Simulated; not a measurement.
# Ag3K3As3, r2SCAN: a self-consistent calculation at fixed positions

Program: an electronic-structure code (development build), plane waves with its own PAW datasets. The cell is a known structure type with other elements put in, at an estimated volume. It was generated, and needn't be a real material.

## Input

Lengths are in Å, energies in eV and positions fractional. Keys for the starting density, mixing and convergence are left out.

```yaml
crystal:
  lattice:
    - [7.610823, 0.0, 0.0]
    - [-3.805412, 6.591169, 0.0]
    - [0.0, 0.0, 4.511135]
  atoms:
    - { symbol: Ag, position: [0.2492, 0.0, 0.0] }
    - { symbol: Ag, position: [0.7508, 0.7508, 0.0] }
    - { symbol: Ag, position: [0.0, 0.2492, 0.0] }
    - { symbol: K, position: [0.5854, 0.0, 0.5] }
    - { symbol: K, position: [0.4146, 0.4146, 0.5] }
    - { symbol: K, position: [0.0, 0.5854, 0.5] }
    - { symbol: As, position: [0.3333, 0.6667, 0.0] }
    - { symbol: As, position: [0.6667, 0.3333, 0.0] }
    - { symbol: As, position: [0.0, 0.0, 0.5] }
kpoints:
  mp_grid: { grid: [3, 3, 4], shift: [0.0, 0.0, 0.0] }
magnetization:
  spin_polarized: false
scf:
  occupations: { method: gaussian, width: 0.0605 }
  lower_state_search: "off"
hamiltonian:
  pseudopotentials: { kind: paw }
  xc: r2scan
basis:
  ecutwfc: 500
```

## Result

- Free energy: -42033.4357 eV per cell, -4670.3817 eV per atom (its zero depends on the PAW datasets)
- Energy extrapolated to zero smearing: -42033.4311 eV per cell
- Valence electrons: 129
- k-points at the start of the run: 12
- Spin: not polarised

Electrons near each atom are the smooth valence density's integral over a sphere (radii in Å: Ag 1.40, K 1.40, As 1.40). The spheres may overlap, only waves up to 11 Å⁻¹ are summed, and the values aren't ionic charges.

| Atom | Electrons |
|---|---|
| Ag 1 | 17.91 |
| Ag 2 | 17.91 |
| Ag 3 | 17.91 |
| K 4 | 7.92 |
| K 5 | 7.92 |
| K 6 | 7.92 |
| As 7 | 13.88 |
| As 8 | 13.88 |
| As 9 | 13.87 |

Long-wave Fourier components of the smooth valence density, as the integral over the cell of the density times exp(-iG·r), in electrons:

| h k l | d, Å | Re | Im |
|---|---|---|---|
| 1 0 0 | 6.591 | 11.9 | 0.00 |
| 0 1 0 | 6.591 | 11.9 | 0.00 |
| 1 -1 0 | 6.591 | 11.9 | 0.00 |
| 0 0 1 | 4.511 | 39.3 | 0.00 |
| 1 1 0 | 3.805 | 12.7 | -17.5 |
| 2 -1 0 | 3.805 | 12.7 | 17.5 |
| 1 -2 0 | 3.805 | 12.7 | -17.5 |
| 0 1 1 | 3.723 | -3.98 | 0.00 |
| 0 1 -1 | 3.723 | -3.98 | 0.00 |
| 1 0 1 | 3.723 | -3.98 | 0.00 |
| 1 0 -1 | 3.723 | -3.98 | 0.00 |
| 1 -1 1 | 3.723 | -4.00 | 0.00 |
| 1 -1 -1 | 3.723 | -4.00 | 0.00 |
| 2 0 0 | 3.296 | -2.86 | 0.00 |

This state isn't known to be the ground state.
